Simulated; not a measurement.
# La8Pt16, r2SCAN: a self-consistent calculation at fixed positions

Program: an electronic-structure code (development build), plane waves with its own PAW datasets. The cell is strained, with displaced atoms. It was generated, and needn't be a real material.

## Input

Lengths are in Å, energies in eV and positions fractional. Keys for the starting density, mixing and convergence are left out.

```yaml
crystal:
  lattice:
    - [-3.752587, 3.789049, 7.549516]
    - [3.723158, -3.743339, 7.511946]
    - [3.75899, 3.787312, 0.00407]
  atoms:
    - { symbol: La, position: [0.003409, 0.008706, 0.986404] }
    - { symbol: La, position: [0.998306, 0.503279, 0.490985] }
    - { symbol: La, position: [0.499503, 0.999949, 0.492754] }
    - { symbol: La, position: [0.496508, 0.501241, 0.990786] }
    - { symbol: La, position: [0.119276, 0.128877, 0.495182] }
    - { symbol: La, position: [0.128574, 0.621895, 0.004159] }
    - { symbol: La, position: [0.625719, 0.125926, 0.013441] }
    - { symbol: La, position: [0.623524, 0.620436, 0.50419] }
    - { symbol: Pt, position: [0.316585, 0.315855, 0.251431] }
    - { symbol: Pt, position: [0.306531, 0.815235, 0.742114] }
    - { symbol: Pt, position: [0.820348, 0.311138, 0.745684] }
    - { symbol: Pt, position: [0.822656, 0.810296, 0.252786] }
    - { symbol: Pt, position: [0.061016, 0.317574, 0.010619] }
    - { symbol: Pt, position: [0.067718, 0.814535, 0.490709] }
    - { symbol: Pt, position: [0.566443, 0.30813, 0.500405] }
    - { symbol: Pt, position: [0.554537, 0.819876, 0.005248] }
    - { symbol: Pt, position: [0.314833, 0.310622, 0.750387] }
    - { symbol: Pt, position: [0.309974, 0.814052, 0.227704] }
    - { symbol: Pt, position: [0.80966, 0.318853, 0.245252] }
    - { symbol: Pt, position: [0.813244, 0.815325, 0.757935] }
    - { symbol: Pt, position: [0.31431, 0.065618, 0.998514] }
    - { symbol: Pt, position: [0.307327, 0.564428, 0.503691] }
    - { symbol: Pt, position: [0.808458, 0.056922, 0.4996] }
    - { symbol: Pt, position: [0.816685, 0.559911, 0.008804] }
kpoints:
  mp_grid: { grid: [2, 2, 4], shift: [0.5, 0.0, 0.0] }
magnetization:
  spin_polarized: false
scf:
  occupations: { method: fermi_dirac }
  lower_state_search: "off"
hamiltonian:
  pseudopotentials: { kind: paw }
  xc: r2scan
basis:
  ecutwfc: 500
```

## Result

- Free energy: -250729.7317 eV per cell, -10447.0722 eV per atom (its zero depends on the PAW datasets)
- Energy extrapolated to zero smearing: -250729.5630 eV per cell
- Valence electrons: 376
- k-points at the start of the run: 8
- Spin: not polarised

Electrons near each atom are the smooth valence density's integral over a sphere (radii in Å: La 1.40, Pt 1.40). The spheres may overlap, only waves up to 11 Å⁻¹ are summed, and the values aren't ionic charges.

| Atom | Electrons |
|---|---|
| La 1 | 8.44 |
| La 2 | 8.44 |
| La 3 | 8.42 |
| La 4 | 8.43 |
| La 5 | 8.43 |
| La 6 | 8.44 |
| La 7 | 8.43 |
| La 8 | 8.40 |
| Pt 9 | 17.37 |
| Pt 10 | 17.38 |
| Pt 11 | 17.35 |
| Pt 12 | 17.36 |
| Pt 13 | 17.39 |
| Pt 14 | 17.39 |
| Pt 15 | 17.35 |
| Pt 16 | 17.33 |
| Pt 17 | 17.35 |
| Pt 18 | 17.40 |
| Pt 19 | 17.39 |
| Pt 20 | 17.31 |
| Pt 21 | 17.39 |
| Pt 22 | 17.37 |
| Pt 23 | 17.37 |
| Pt 24 | 17.37 |

Long-wave Fourier components of the smooth valence density, as its integral over the cell times exp(-iG·r), in electrons:

| h k l | d, Å | Re | Im |
|---|---|---|---|
| 1 0 0 | 8.704 | 1.85 | -1.95 |
| 0 1 0 | 8.646 | 0.23 | -0.88 |
| 1 1 0 | 7.531 | 0.39 | 1.63 |
| 0 0 1 | 5.336 | 1.74 | -3.21 |
| 1 -1 0 | 5.306 | -4.23 | -1.89 |
| 1 0 1 | 4.563 | 0.42 | -2.87 |
| 0 1 -1 | 4.552 | -0.59 | -1.27 |
| 2 1 0 | 4.551 | 0.27 | -2.64 |
| 1 0 -1 | 4.535 | -1.59 | -0.59 |
| 0 1 1 | 4.530 | 0.65 | 2.18 |
| 1 2 0 | 4.526 | -0.38 | 2.91 |
| 1 1 1 | 4.357 | -52.7 | -52.2 |
| 2 0 0 | 4.352 | -51.6 | 54.8 |
| 1 1 -1 | 4.351 | -53.6 | -56.2 |

This state isn't known to be the ground state.
